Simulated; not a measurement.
# Ge4Cu2Fe4, r2SCAN: a self-consistent calculation at fixed positions

Program: an electronic-structure code (development build), plane waves with its own PAW datasets. The cell matches entry 1540756 of the Crystallography Open Database, at 0.988 times its volume per atom.

## Input

Lengths are in Å, energies in eV and positions fractional. Keys for the starting density, mixing and convergence are left out.

```yaml
crystal:
  lattice:
    - [4.958729, 0.0, 0.0]
    - [0.0, 3.954632, 0.0]
    - [0.0, 0.0, 6.750765]
  atoms:
    - { symbol: Ge, position: [0.25, 0.5, 0.803] }
    - { symbol: Ge, position: [0.75, 0.5, 0.197] }
    - { symbol: Cu, position: [0.0, 0.0, 0.0] }
    - { symbol: Cu, position: [0.5, 0.0, 0.0] }
    - { symbol: Fe, position: [0.25, 0.5, 0.154] }
    - { symbol: Fe, position: [0.75, 0.5, 0.846] }
    - { symbol: Fe, position: [0.0, 0.5, 0.5] }
    - { symbol: Fe, position: [0.5, 0.5, 0.5] }
    - { symbol: Ge, position: [0.25, 0.0, 0.374] }
    - { symbol: Ge, position: [0.75, 0.0, 0.626] }
kpoints:
  mp_grid: { grid: [4, 5, 3], shift: [0.0, 0.5, 0.5] }
magnetization:
  spin_polarized: false
scf:
  occupations: { method: gaussian, width: 0.2696 }
  lower_state_search: "off"
hamiltonian:
  pseudopotentials: { kind: paw }
  xc: r2scan
basis:
  ecutwfc: 500
```

## Result

- Free energy: -48415.8918 eV per cell, -4841.5892 eV per atom (its zero depends on the PAW datasets)
- Energy extrapolated to zero smearing: -48415.7300 eV per cell
- Valence electrons: 158
- k-points at the start of the run: 18
- Spin: not polarised

Electrons near each atom are the smooth valence density's integral over a sphere (radii in Å: Ge 1.40, Cu 1.40, Fe 1.40). The spheres may overlap, only waves up to 11 Å⁻¹ are summed, and the values aren't ionic charges.

| Atom | Electrons |
|---|---|
| Ge 1 | 13.29 |
| Ge 2 | 13.29 |
| Cu 3 | 18.82 |
| Cu 4 | 18.82 |
| Fe 5 | 16.16 |
| Fe 6 | 16.16 |
| Fe 7 | 16.18 |
| Fe 8 | 16.18 |
| Ge 9 | 13.14 |
| Ge 10 | 13.14 |

Long-wave Fourier components of the smooth valence density, as its integral over the cell times exp(-iG·r), in electrons:

| h k l | d, Å | Re | Im |
|---|---|---|---|
| 0 0 1 | 6.751 | 13.3 | 0.00 |
| 1 0 1 | 3.996 | -16.5 | 0.00 |
| 1 0 -1 | 3.996 | 16.5 | 0.00 |
| 0 1 0 | 3.955 | -20.1 | 0.00 |
| 0 1 1 | 3.412 | 20.1 | 0.00 |
| 0 1 -1 | 3.412 | 20.1 | 0.00 |
| 0 0 2 | 3.375 | 30.0 | 0.00 |
| 1 1 1 | 2.811 | -12.6 | 0.00 |
| 1 1 -1 | 2.811 | 12.6 | 0.00 |
| 1 -1 1 | 2.811 | -12.6 | 0.00 |
| 1 -1 -1 | 2.811 | 12.6 | 0.00 |
| 1 0 2 | 2.790 | 9.27 | 0.00 |
| 1 0 -2 | 2.790 | -9.27 | 0.00 |
| 0 1 2 | 2.567 | 27.2 | 0.00 |

This state isn't known to be the ground state.
